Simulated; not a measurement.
# Na2Sc2Se4, PBE: a self-consistent calculation at fixed positions

Program: an electronic-structure code (development build), plane waves with its own PAW datasets. The cell is strained, with displaced atoms. It was generated, and needn't be a real material.

## Input

Lengths are in Å, energies in eV and positions fractional. Keys for the starting density, mixing and convergence are left out.

```yaml
crystal:
  lattice:
    - [5.848621, 3.374701, 0.00028]
    - [-1.950568, 3.376482, -0.000227]
    - [0.000961, -2.250892, 6.868765]
  atoms:
    - { symbol: Na, position: [0.986737, 0.083, 0.040262] }
    - { symbol: Na, position: [0.528745, 0.469495, 0.029517] }
    - { symbol: Sc, position: [0.232939, 0.76681, 0.519319] }
    - { symbol: Sc, position: [0.726113, 0.181758, 0.51574] }
    - { symbol: Se, position: [0.096461, 0.303386, 0.697542] }
    - { symbol: Se, position: [0.652053, 0.826337, 0.721129] }
    - { symbol: Se, position: [0.40522, 0.140014, 0.290681] }
    - { symbol: Se, position: [0.850826, 0.719246, 0.255632] }
kpoints:
  mp_grid: { grid: [3, 5, 3], shift: [0.5, 0.5, 0.0] }
magnetization:
  spin_polarized: false
scf:
  occupations: { method: fermi_dirac }
  lower_state_search: "off"
hamiltonian:
  pseudopotentials: { kind: paw }
  xc: pbe
basis:
  ecutwfc: 420
```

## Result

- Free energy: -29131.7389 eV per cell, -3641.4674 eV per atom (its zero depends on the PAW datasets)
- Energy extrapolated to zero smearing: -29131.7389 eV per cell
- Valence electrons: 104
- k-points at the start of the run: 23
- Spin: not polarised

Electrons near each atom are the smooth valence density's integral over a sphere (radii in Å: Na 1.40, Sc 1.40, Se 1.40). The spheres may overlap, only waves up to 11 Å⁻¹ are summed, and the values aren't ionic charges.

| Atom | Electrons |
|---|---|
| Na 1 | 8.34 |
| Na 2 | 8.36 |
| Sc 3 | 9.47 |
| Sc 4 | 9.87 |
| Se 5 | 15.23 |
| Se 6 | 15.22 |
| Se 7 | 15.16 |
| Se 8 | 15.19 |

Long-wave Fourier components of the smooth valence density, as its integral over the cell times exp(-iG·r), in electrons:

| h k l | d, Å | Re | Im |
|---|---|---|---|
| 0 0 1 | 6.869 | -14.6 | -2.14 |
| 1 0 0 | 6.664 | -0.17 | 9.45 |
| 1 0 -1 | 5.223 | 0.14 | -1.16 |
| 1 0 1 | 4.438 | 1.30 | 8.97 |
| 0 1 -1 | 3.751 | -8.27 | 1.79 |
| 0 1 0 | 3.751 | 10.3 | -2.48 |
| 0 0 2 | 3.434 | -16.5 | -13.9 |
| 1 -1 0 | 3.333 | 14.3 | 3.28 |
| 2 0 0 | 3.332 | 1.14 | -4.75 |
| 1 1 -1 | 3.332 | -6.33 | -4.65 |
| 1 0 -2 | 3.276 | -2.63 | 2.99 |
| 1 -1 1 | 3.210 | -16.8 | -4.00 |
| 2 0 -1 | 3.208 | -18.2 | 9.40 |
| 1 1 0 | 3.208 | -16.7 | 0.65 |

This state isn't known to be the ground state.
